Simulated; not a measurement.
# Cd2H4O4, r2SCAN: a self-consistent calculation at fixed positions

Program: an electronic-structure code (development build), plane waves with its own PAW datasets. The cell comes from a database entry, at a slightly scaled volume.

## Input

Lengths are in Å, energies in eV and positions fractional. Keys for the starting density, mixing and convergence are left out.

```yaml
crystal:
  lattice:
    - [-0.090474, 0.0, 3.409374]
    - [5.674942, 0.0, 0.0]
    - [2.792234, 5.121375, 1.704687]
  atoms:
    - { symbol: Cd, position: [0.84746, 0.84746, 0.30508] }
    - { symbol: Cd, position: [0.15254, 0.15254, 0.69492] }
    - { symbol: H, position: [0.162532, 0.675914, 0.67609] }
    - { symbol: H, position: [0.838622, 0.352004, 0.32391] }
    - { symbol: H, position: [0.832, 0.5, 0.0] }
    - { symbol: O, position: [0.489, 0.115, 0.0] }
    - { symbol: O, position: [0.2154, 0.5994, 0.5592] }
    - { symbol: O, position: [0.7746, 0.1586, 0.4408] }
    - { symbol: H, position: [0.25, 0.666, 0.0] }
    - { symbol: O, position: [0.942, 0.687, 0.0] }
kpoints:
  mp_grid: { grid: [6, 4, 4], shift: [0.0, 0.5, 0.5] }
magnetization:
  spin_polarized: false
scf:
  occupations: { method: fermi_dirac }
  lower_state_search: "off"
hamiltonian:
  pseudopotentials: { kind: paw }
  xc: r2scan
basis:
  ecutwfc: 500
```

## Result

- Free energy: -18872.8591 eV per cell, -1887.2859 eV per atom (its zero depends on the PAW datasets)
- Energy extrapolated to zero smearing: -18872.8577 eV per cell
- Valence electrons: 68
- k-points at the start of the run: 48
- Spin: not polarised

Electrons near each atom are the smooth valence density's integral over a sphere (radii in Å: Cd 1.40, H 0.66, O 0.95). The spheres may overlap, only waves up to 11 Å⁻¹ are summed, and the values aren't ionic charges.

| Atom | Electrons |
|---|---|
| Cd 1 | 18.70 |
| Cd 2 | 18.70 |
| H 3 | 1.06 |
| H 4 | 1.06 |
| H 5 | 0.72 |
| O 6 | 5.53 |
| O 7 | 5.86 |
| O 8 | 5.86 |
| H 9 | 0.83 |
| O 10 | 5.85 |

Long-wave Fourier components of the smooth valence density, as its integral over the cell times exp(-iG·r), in electrons:

| h k l | d, Å | Re | Im |
|---|---|---|---|
| 0 0 1 | 5.121 | -10.0 | 0.00 |
| 0 1 1 | 4.963 | 18.3 | 0.45 |
| 0 1 0 | 4.963 | 18.3 | 0.45 |
| 1 0 0 | 3.235 | 18.4 | 1.31 |
| 1 0 1 | 3.235 | 18.4 | 1.31 |
| 1 -1 0 | 2.957 | 15.0 | -2.00 |
| 0 1 2 | 2.925 | -20.2 | 4.72 |
| 0 1 -1 | 2.925 | -20.2 | 4.72 |
| 1 1 1 | 2.889 | 12.6 | -0.39 |
| 0 2 1 | 2.837 | 25.1 | 0.99 |
| 1 -1 -1 | 2.561 | -5.67 | -11.9 |
| 1 -1 1 | 2.561 | -5.67 | -11.9 |
| 0 0 2 | 2.561 | -4.35 | 0.00 |
| 1 1 2 | 2.516 | -8.18 | 10.3 |

This state isn't known to be the ground state.
